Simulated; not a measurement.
# Al5Tm, a composed functional: a self-consistent calculation at fixed positions

Program: an electronic-structure code (development build), plane waves with its own PAW datasets. The cell is a known structure type with other elements put in, then strained and with its atoms displaced. It was generated, and needn't be a real material.

## Input

Lengths are in Å, energies in eV and positions fractional. Keys for the starting density, mixing and convergence are left out.

```yaml
crystal:
  lattice:
    - [2.710052, 4.75644, 0.018478]
    - [-2.708512, 4.755551, 0.057328]
    - [-0.030141, 0.033956, 4.279414]
  atoms:
    - { symbol: Al, position: [0.335955, 0.37016, 0.003444] }
    - { symbol: Al, position: [0.644149, 0.690452, 0.036469] }
    - { symbol: Tm, position: [0.026433, 0.972502, 0.948695] }
    - { symbol: Al, position: [0.480341, 0.511727, 0.507907] }
    - { symbol: Al, position: [0.504694, 0.98413, 0.493543] }
    - { symbol: Al, position: [0.015102, 0.49244, 0.482973] }
kpoints:
  mp_grid: { grid: [4, 4, 4], shift: [0.0, 0.0, 0.0] }
magnetization:
  spin_polarized: false
scf:
  occupations: { method: fermi_dirac }
  lower_state_search: standard
hamiltonian:
  pseudopotentials: { kind: paw }
  xc: { exchange: r2scan, correlation: pbe }
basis:
  ecutwfc: 500
```

## Result

- Free energy: -15622.4580 eV per cell, -2603.7430 eV per atom (its zero depends on the PAW datasets)
- Energy extrapolated to zero smearing: -15622.2982 eV per cell
- Valence electrons: 38
- k-points at the start of the run: 36
- Spin: not polarised

Electrons near each atom are the smooth valence density's integral over a sphere (radii in Å: Al 1.40, Tm 1.40). The spheres may overlap, only waves up to 11 Å⁻¹ are summed, and the values aren't ionic charges.

| Atom | Electrons |
|---|---|
| Al 1 | 2.29 |
| Al 2 | 2.30 |
| Tm 3 | 20.88 |
| Al 4 | 2.35 |
| Al 5 | 2.29 |
| Al 6 | 2.25 |

Long-wave Fourier components of the smooth valence density, as its integral over the cell times exp(-iG·r), in electrons:

| h k l | d, Å | Re | Im |
|---|---|---|---|
| 1 1 0 | 4.755 | 16.4 | 0.35 |
| 1 0 0 | 4.709 | 15.5 | -3.64 |
| 0 1 0 | 4.707 | 15.6 | 3.89 |
| 0 0 1 | 4.279 | 16.2 | 5.41 |
| 1 1 1 | 3.206 | 15.5 | 5.63 |
| 0 1 1 | 3.198 | 14.5 | 7.95 |
| 1 0 -1 | 3.174 | 14.2 | -7.65 |
| 1 0 1 | 3.160 | 16.1 | 2.62 |
| 1 1 -1 | 3.156 | 15.7 | -5.22 |
| 0 1 -1 | 3.135 | 15.8 | -2.43 |
| 2 1 0 | 2.737 | 15.0 | -2.40 |
| 1 2 0 | 2.736 | 14.9 | 2.35 |
| 1 -1 0 | 2.709 | 14.1 | -4.55 |
| 2 2 0 | 2.378 | 13.5 | 0.23 |

This state isn't known to be the ground state.
